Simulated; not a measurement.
# Rb2Fe6, a composed functional: a self-consistent calculation at fixed positions

Program: an electronic-structure code (development build), plane waves with its own PAW datasets. The cell is a known structure type with other elements put in, at an estimated volume. It was generated, and needn't be a real material.

## Input

Lengths are in Å, energies in eV and positions fractional. Keys for the starting density, mixing and convergence are left out.

```yaml
crystal:
  lattice:
    - [-3.38635881, 3.38635881, 3.74686125]
    - [3.38635881, -3.38635881, 3.74686125]
    - [3.38635881, 3.38635881, -3.74686125]
  atoms:
    - { symbol: Rb, position: [0.75, 0.25, 0.5] }
    - { symbol: Rb, position: [0.25, 0.75, 0.5] }
    - { symbol: Fe, position: [0.7511, 0.7511, 0.0] }
    - { symbol: Fe, position: [0.2489, 0.2489, 0.0] }
    - { symbol: Fe, position: [0.7507, 0.7507, 0.5014] }
    - { symbol: Fe, position: [0.7507, 0.2493, 0.0] }
    - { symbol: Fe, position: [0.2493, 0.2493, 0.4986] }
    - { symbol: Fe, position: [0.2493, 0.7507, 0.0] }
kpoints:
  mp_grid: { grid: [4, 4, 4], shift: [0.5, 0.5, 0.5] }
magnetization:
  spin_polarized: false
scf:
  occupations: { method: fermi_dirac, width: 0.1152 }
  lower_state_search: "off"
hamiltonian:
  pseudopotentials: { kind: paw }
  xc: { exchange: r2scan, correlation: pbesol }
basis:
  ecutwfc: 500
```

## Result

- Free energy: -33482.6350 eV per cell, -4185.3294 eV per atom (its zero depends on the PAW datasets)
- Energy extrapolated to zero smearing: -33482.2099 eV per cell
- Valence electrons: 114
- k-points at the start of the run: 11
- Spin: not polarised

Electrons near each atom are the smooth valence density's integral over a sphere (radii in Å: Rb 1.40, Fe 1.40). The spheres may overlap, only waves up to 11 Å⁻¹ are summed, and the values aren't ionic charges.

| Atom | Electrons |
|---|---|
| Rb 1 | 7.64 |
| Rb 2 | 7.64 |
| Fe 3 | 15.01 |
| Fe 4 | 15.01 |
| Fe 5 | 15.05 |
| Fe 6 | 15.05 |
| Fe 7 | 15.05 |
| Fe 8 | 15.05 |

Long-wave Fourier components of the smooth valence density, as its integral over the cell times exp(-iG·r), in electrons:

| h k l | d, Å | Re | Im |
|---|---|---|---|
| 0 1 0 | 5.025 | 0.44 | 0.00 |
| 0 1 -1 | 5.025 | 0.44 | 0.00 |
| 1 0 0 | 5.025 | 0.44 | 0.00 |
| 1 0 -1 | 5.025 | 0.44 | 0.00 |
| 1 -1 0 | 4.789 | 15.0 | 0.00 |
| 0 0 1 | 4.789 | 15.0 | 0.00 |
| 1 1 -1 | 3.747 | 14.8 | 0.00 |
| 1 -1 1 | 3.386 | -14.7 | 0.00 |
| 1 -1 -1 | 3.386 | -14.7 | 0.00 |
| 0 2 -1 | 2.951 | -14.4 | 0.00 |
| 1 1 0 | 2.951 | -14.4 | 0.00 |
| 1 1 -2 | 2.951 | -14.4 | 0.00 |
| 2 0 -1 | 2.951 | -14.4 | 0.00 |
| 1 -2 0 | 2.808 | -0.05 | 0.00 |

This state isn't known to be the ground state.
